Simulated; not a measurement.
# B13N2, LDA: a self-consistent calculation at fixed positions

Program: an electronic-structure code (development build), plane waves with its own PAW datasets. The cell is a slab in vacuum. It was generated, and needn't be a real material.

## Input

Lengths are in Å, energies in eV and positions fractional. Keys for the starting density, mixing and convergence are left out.

```yaml
crystal:
  lattice:
    - [5.024915, 0.0, 0.0]
    - [2.223578, -4.502582, 0.0]
    - [0.0, 0.0, 20.96533875]
  atoms:
    - { symbol: B, position: [0.341389, 0.332774, 0.48312357] }
    - { symbol: B, position: [0.508013, 0.97344, 0.57893559] }
    - { symbol: B, position: [0.983074, 0.520704, 0.59456892] }
    - { symbol: B, position: [0.794863, 0.839234, 0.40816941] }
    - { symbol: B, position: [0.472196, 0.963538, 0.49527366] }
    - { symbol: B, position: [0.952384, 0.485035, 0.49089029] }
    - { symbol: B, position: [0.156571, 0.052362, 0.45974097] }
    - { symbol: B, position: [0.288314, 0.847708, 0.54506118] }
    - { symbol: B, position: [0.831719, 0.257074, 0.54657867] }
    - { symbol: B, position: [0.03088, 0.009468, 0.40543108] }
    - { symbol: B, position: [0.585883, 0.224404, 0.54261468] }
    - { symbol: B, position: [0.200632, 0.575151, 0.54320795] }
    - { symbol: "N", position: [0.422758, 0.422203, 0.42442971] }
    - { symbol: "N", position: [0.711303, 0.782936, 0.46954504] }
    - { symbol: B, position: [0.57847, 0.571372, 0.43788729] }
kpoints:
  mp_grid: { grid: [4, 4, 1], shift: [0.5, 0.5, 0.0] }
magnetization:
  spin_polarized: false
scf:
  occupations: { method: fermi_dirac }
  lower_state_search: "off"
hamiltonian:
  pseudopotentials: { kind: paw }
  xc: lda
efield:
  axis: 3
  dipole_correction: true
basis:
  ecutwfc: 420
```

## Result

- Free energy: -2676.2989 eV per cell, -178.4199 eV per atom (its zero depends on the PAW datasets)
- Energy extrapolated to zero smearing: -2676.2410 eV per cell
- Valence electrons: 49
- k-points at the start of the run: 8
- Spin: not polarised

Electrons near each atom are the smooth valence density's integral over a sphere (radii in Å: B 1.15, N 1.02). The spheres may overlap, only waves up to 11 Å⁻¹ are summed, and the values aren't ionic charges.

| Atom | Electrons |
|---|---|
| B 1 | 4.24 |
| B 2 | 2.97 |
| B 3 | 2.50 |
| B 4 | 3.22 |
| B 5 | 4.98 |
| B 6 | 3.51 |
| B 7 | 3.57 |
| B 8 | 3.36 |
| B 9 | 3.24 |
| B 10 | 3.05 |
| B 11 | 3.93 |
| B 12 | 3.56 |
| N 13 | 5.25 |
| N 14 | 5.77 |
| B 15 | 3.75 |

Long-wave Fourier components of the smooth valence density, as its integral over the cell times exp(-iG·r), in electrons:

| h k l | d, Å | Re | Im |
|---|---|---|---|
| 0 0 1 | 20.965 | -45.0 | -2.57 |
| 0 0 2 | 10.483 | 34.2 | 4.34 |
| 0 0 3 | 6.988 | -20.6 | -4.86 |
| 0 0 4 | 5.241 | 7.95 | 4.22 |
| 1 0 0 | 4.505 | -4.74 | 0.34 |
| 0 1 0 | 4.503 | -0.99 | 1.31 |
| 1 0 1 | 4.405 | 5.16 | 0.66 |
| 1 0 -1 | 4.405 | 4.16 | -1.10 |
| 0 1 1 | 4.402 | 1.64 | -1.18 |
| 0 1 -1 | 4.402 | 0.17 | -1.07 |
| 1 1 0 | 4.267 | -3.60 | 2.25 |
| 0 0 5 | 4.193 | 0.90 | -2.88 |
| 1 1 1 | 4.181 | 4.51 | -3.59 |
| 1 1 -1 | 4.181 | 2.63 | -0.11 |

This state isn't known to be the ground state.
